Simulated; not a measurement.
# Al3Mo3O3, PBE: a self-consistent calculation at fixed positions

Program: an electronic-structure code (development build), plane waves with its own PAW datasets. The cell is a known structure type with other elements put in, at an estimated volume. It was generated, and needn't be a real material.

## Input

Lengths are in Å, energies in eV and positions fractional. Keys for the starting density, mixing and convergence are left out.

```yaml
crystal:
  lattice:
    - [2.816078, 4.877585, 0.0]
    - [-2.816078, 4.877585, 0.0]
    - [0.0, 0.0, 3.559376]
  atoms:
    - { symbol: Al, position: [0.25034, 0.74966, 0.0] }
    - { symbol: Al, position: [0.74966, 0.0, 0.0] }
    - { symbol: Al, position: [0.0, 0.25034, 0.0] }
    - { symbol: Mo, position: [0.58647, 0.41353, 0.5] }
    - { symbol: Mo, position: [0.41353, 0.0, 0.5] }
    - { symbol: Mo, position: [0.0, 0.58647, 0.5] }
    - { symbol: O, position: [0.33333, 0.33334, 0.0] }
    - { symbol: O, position: [0.66667, 0.66666, 0.0] }
    - { symbol: O, position: [0.0, 0.0, 0.5] }
kpoints:
  mp_grid: { grid: [4, 4, 5], shift: [0.0, 0.0, 0.5] }
magnetization:
  spin_polarized: false
scf:
  occupations: { method: fermi_dirac }
  lower_state_search: "off"
hamiltonian:
  pseudopotentials: { kind: paw }
  xc: pbe
basis:
  ecutwfc: 420
```

## Result

- Free energy: -18174.9963 eV per cell, -2019.4440 eV per atom (its zero depends on the PAW datasets)
- Energy extrapolated to zero smearing: -18174.9210 eV per cell
- Valence electrons: 69
- k-points at the start of the run: 12
- Spin: not polarised

Electrons near each atom are the smooth valence density's integral over a sphere (radii in Å: Al 1.40, Mo 1.40, O 0.95). The spheres may overlap, only waves up to 11 Å⁻¹ are summed, and the values aren't ionic charges.

| Atom | Electrons |
|---|---|
| Al 1 | 2.93 |
| Al 2 | 2.93 |
| Al 3 | 2.93 |
| Mo 4 | 12.84 |
| Mo 5 | 12.84 |
| Mo 6 | 12.84 |
| O 7 | 5.63 |
| O 8 | 5.63 |
| O 9 | 5.68 |

Long-wave Fourier components of the smooth valence density, as its integral over the cell times exp(-iG·r), in electrons:

| h k l | d, Å | Re | Im |
|---|---|---|---|
| 1 1 0 | 4.878 | -6.12 | 0.00 |
| 0 1 0 | 4.878 | -6.12 | 0.00 |
| 1 0 0 | 4.878 | -6.12 | 0.00 |
| 0 0 1 | 3.559 | -19.7 | 0.00 |
| 0 1 1 | 2.875 | -2.73 | 0.00 |
| 0 1 -1 | 2.875 | -2.73 | 0.00 |
| 1 0 1 | 2.875 | -2.73 | 0.00 |
| 1 0 -1 | 2.875 | -2.73 | 0.00 |
| 1 1 1 | 2.875 | -2.73 | 0.00 |
| 1 1 -1 | 2.875 | -2.73 | 0.00 |
| 1 2 0 | 2.816 | 2.96 | -13.0 |
| 2 1 0 | 2.816 | 2.96 | 13.0 |
| 1 -1 0 | 2.816 | 2.96 | -13.0 |
| 2 2 0 | 2.439 | 11.4 | 0.00 |

This state isn't known to be the ground state.
